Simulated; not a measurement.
# Na6O5I, a composed functional: a self-consistent calculation at fixed positions

Program: an electronic-structure code (development build), plane waves with its own PAW datasets. The cell is a slab in vacuum. It was generated, and needn't be a real material.

## Input

Lengths are in Å, energies in eV and positions fractional. Keys for the starting density, mixing and convergence are left out.

```yaml
crystal:
  lattice:
    - [6.210215, 0.0, 0.0]
    - [2.398912, 9.58955, 0.0]
    - [0.0, 0.0, 19.54910065]
  atoms:
    - { symbol: Na, position: [0.95363, 0.595262, 0.56226262] }
    - { symbol: Na, position: [0.561858, 0.298251, 0.46897096] }
    - { symbol: Na, position: [0.536214, 0.783388, 0.50758736] }
    - { symbol: Na, position: [0.269166, 0.56975, 0.43480261] }
    - { symbol: O, position: [0.076875, 0.068259, 0.4978055] }
    - { symbol: O, position: [0.727477, 0.449792, 0.51424978] }
    - { symbol: O, position: [0.338715, 0.342047, 0.56477008] }
    - { symbol: O, position: [0.700471, 0.946516, 0.53430631] }
    - { symbol: O, position: [0.217748, 0.706905, 0.53743648] }
    - { symbol: Na, position: [0.367239, 0.102063, 0.56519739] }
    - { symbol: Na, position: [0.060632, 0.301785, 0.48679701] }
    - { symbol: I, position: [0.888341, 0.94298, 0.44404712] }
kpoints:
  mp_grid: { grid: [3, 2, 1], shift: [0.0, 0.5, 0.0] }
magnetization:
  spin_polarized: false
scf:
  occupations: { method: gaussian, width: 0.0728 }
  lower_state_search: "off"
hamiltonian:
  pseudopotentials: { kind: paw }
  xc:
    exchange: { pbe: { weight: 1.0, kappa: 0.737, mu: 0.1883 } }
    correlation: { pbe: { weight: 1.0, beta: 0.071 } }
efield:
  axis: 3
  dipole_correction: true
basis:
  ecutwfc: 420
```

## Result

- Free energy: -19186.1956 eV per cell, -1598.8496 eV per atom (its zero depends on the PAW datasets)
- Energy extrapolated to zero smearing: -19186.1666 eV per cell
- Valence electrons: 101
- k-points at the start of the run: 3
- Spin: not polarised

Electrons near each atom are the smooth valence density's integral over a sphere (radii in Å: Na 1.40, O 0.95, I 1.40). The spheres may overlap, only waves up to 11 Å⁻¹ are summed, and the values aren't ionic charges.

| Atom | Electrons |
|---|---|
| Na 1 | 8.27 |
| Na 2 | 8.38 |
| Na 3 | 8.35 |
| Na 4 | 8.20 |
| O 5 | 5.45 |
| O 6 | 5.38 |
| O 7 | 5.35 |
| O 8 | 5.48 |
| O 9 | 5.37 |
| Na 10 | 8.32 |
| Na 11 | 8.41 |
| I 12 | 14.97 |

Long-wave Fourier components of the smooth valence density, as its integral over the cell times exp(-iG·r), in electrons:

| h k l | d, Å | Re | Im |
|---|---|---|---|
| 0 0 1 | 19.549 | -96.0 | 1.34 |
| 0 0 2 | 9.775 | 81.8 | -2.59 |
| 0 1 0 | 9.589 | 3.84 | -0.68 |
| 0 1 1 | 8.610 | -2.37 | -1.55 |
| 0 1 -1 | 8.610 | -4.96 | 3.28 |
| 0 1 2 | 6.845 | 1.43 | 2.84 |
| 0 1 -2 | 6.845 | 4.98 | -5.64 |
| 0 0 3 | 6.516 | -61.7 | 3.54 |
| 1 0 0 | 6.025 | 5.26 | -2.42 |
| 1 1 0 | 5.771 | -2.01 | 15.7 |
| 1 0 1 | 5.757 | -1.34 | -1.93 |
| 1 0 -1 | 5.757 | -8.28 | 5.39 |
| 1 1 1 | 5.535 | 5.83 | -24.3 |
| 1 1 -1 | 5.535 | -2.60 | -2.61 |

This state isn't known to be the ground state.
